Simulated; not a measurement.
# Te2Dy6Co, PBE: a self-consistent calculation at fixed positions

Program: an electronic-structure code (development build), plane waves with its own PAW datasets. The cell is a known structure type with other elements put in, at an estimated volume. It was generated, and needn't be a real material.

## Input

Lengths are in Å, energies in eV and positions fractional. Keys for the starting density, mixing and convergence are left out.

```yaml
crystal:
  lattice:
    - [8.590606, 0.0, 0.0]
    - [-4.295303, 7.439687, 0.0]
    - [0.0, 0.0, 4.018739]
  atoms:
    - { symbol: Te, position: [0.3333, 0.6667, 0.5] }
    - { symbol: Te, position: [0.6667, 0.3333, 0.5] }
    - { symbol: Dy, position: [0.5961, 0.0, 0.0] }
    - { symbol: Dy, position: [0.4039, 0.4039, 0.0] }
    - { symbol: Dy, position: [0.0, 0.5961, 0.0] }
    - { symbol: Dy, position: [0.2428, 0.0, 0.5] }
    - { symbol: Dy, position: [0.7572, 0.7572, 0.5] }
    - { symbol: Dy, position: [0.0, 0.2428, 0.5] }
    - { symbol: Co, position: [0.0, 0.0, 0.0] }
kpoints:
  mp_grid: { grid: [3, 3, 5], shift: [0.0, 0.0, 0.5] }
magnetization:
  spin_polarized: false
scf:
  occupations: { method: fermi_dirac }
  lower_state_search: "off"
hamiltonian:
  pseudopotentials: { kind: paw }
  xc: pbe
basis:
  ecutwfc: 420
```

## Result

- Free energy: -82703.4222 eV per cell, -9189.2691 eV per atom (its zero depends on the PAW datasets)
- Energy extrapolated to zero smearing: -82701.1160 eV per cell
- Valence electrons: 169
- k-points at the start of the run: 12
- Spin: not polarised

Electrons near each atom are the smooth valence density's integral over a sphere (radii in Å: Te 1.40, Dy 1.40, Co 1.39). The spheres may overlap, only waves up to 11 Å⁻¹ are summed, and the values aren't ionic charges.

| Atom | Electrons |
|---|---|
| Te 1 | 14.21 |
| Te 2 | 14.21 |
| Dy 3 | 17.87 |
| Dy 4 | 17.87 |
| Dy 5 | 17.87 |
| Dy 6 | 17.90 |
| Dy 7 | 17.90 |
| Dy 8 | 17.90 |
| Co 9 | 16.39 |

Long-wave Fourier components of the smooth valence density, as its integral over the cell times exp(-iG·r), in electrons:

| h k l | d, Å | Re | Im |
|---|---|---|---|
| 0 1 0 | 7.440 | 9.87 | 0.00 |
| 1 0 0 | 7.440 | 9.87 | 0.00 |
| 1 -1 0 | 7.440 | 9.86 | 0.00 |
| 1 1 0 | 4.295 | 4.69 | 2.54 |
| 1 -2 0 | 4.295 | 4.69 | 2.54 |
| 2 -1 0 | 4.295 | 4.69 | -2.54 |
| 0 0 1 | 4.019 | -8.84 | 0.00 |
| 0 2 0 | 3.720 | 13.2 | 0.00 |
| 2 0 0 | 3.720 | 13.2 | 0.00 |
| 2 -2 0 | 3.720 | 13.2 | 0.00 |
| 0 1 1 | 3.536 | -0.06 | 0.00 |
| 0 1 -1 | 3.536 | -0.06 | 0.00 |
| 1 0 1 | 3.536 | -0.06 | 0.00 |
| 1 0 -1 | 3.536 | -0.06 | 0.00 |

This state isn't known to be the ground state.
